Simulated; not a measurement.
# KF3Co, PBE: a self-consistent calculation at fixed positions

Program: an electronic-structure code (development build), plane waves with its own PAW datasets. The cell is strained, with displaced atoms. It was generated, and needn't be a real material.

## Input

Lengths are in Å, energies in eV and positions fractional. Keys for the starting density, mixing and convergence are left out.

```yaml
crystal:
  lattice:
    - [4.031955, 0.000343, -0.000397]
    - [0.000343, 4.032511, 0.000742]
    - [-0.000397, 0.000742, 4.031803]
  atoms:
    - { symbol: K, position: [0.007643, 0.009712, 0.982169] }
    - { symbol: F, position: [0.002405, 0.502552, 0.507579] }
    - { symbol: F, position: [0.496768, 0.990664, 0.50647] }
    - { symbol: F, position: [0.509621, 0.51627, 0.011979] }
    - { symbol: Co, position: [0.503359, 0.500345, 0.515749] }
kpoints:
  mp_grid: { grid: [5, 5, 5], shift: [0.5, 0.5, 0.5] }
magnetization:
  spin_polarized: false
scf:
  occupations: { method: gaussian, width: 0.0157 }
  lower_state_search: "off"
hamiltonian:
  pseudopotentials: { kind: paw }
  xc: pbe
basis:
  ecutwfc: 420
```

## Result

- Free energy: -9090.7037 eV per cell, -1818.1407 eV per atom (its zero depends on the PAW datasets)
- Energy extrapolated to zero smearing: -9090.7029 eV per cell
- Valence electrons: 47
- k-points at the start of the run: 63
- Spin: not polarised

Electrons near each atom are the smooth valence density's integral over a sphere (radii in Å: K 1.40, F 0.96, Co 1.39). The spheres may overlap, only waves up to 11 Å⁻¹ are summed, and the values aren't ionic charges.

| Atom | Electrons |
|---|---|
| K 1 | 7.81 |
| F 2 | 6.72 |
| F 3 | 6.71 |
| F 4 | 6.71 |
| Co 5 | 16.68 |

Long-wave Fourier components of the smooth valence density, as its integral over the cell times exp(-iG·r), in electrons:

| h k l | d, Å | Re | Im |
|---|---|---|---|
| 0 1 0 | 4.032 | -13.9 | 0.74 |
| 1 0 0 | 4.032 | -13.9 | 0.15 |
| 0 0 1 | 4.032 | -13.9 | 2.17 |
| 0 1 1 | 2.852 | 11.6 | -0.48 |
| 1 1 0 | 2.852 | 11.6 | -1.93 |
| 1 0 -1 | 2.851 | 11.5 | 0.26 |
| 1 -1 0 | 2.851 | 11.6 | 0.25 |
| 1 0 1 | 2.851 | 11.6 | -0.20 |
| 0 1 -1 | 2.851 | 11.5 | 0.14 |
| 1 -1 -1 | 2.328 | 6.79 | -0.47 |
| 1 1 1 | 2.328 | 6.74 | 0.06 |
| 1 1 -1 | 2.328 | 6.69 | -1.43 |
| 1 -1 1 | 2.327 | 6.83 | 1.02 |
| 0 2 0 | 2.016 | 24.6 | -0.87 |

This state isn't known to be the ground state.
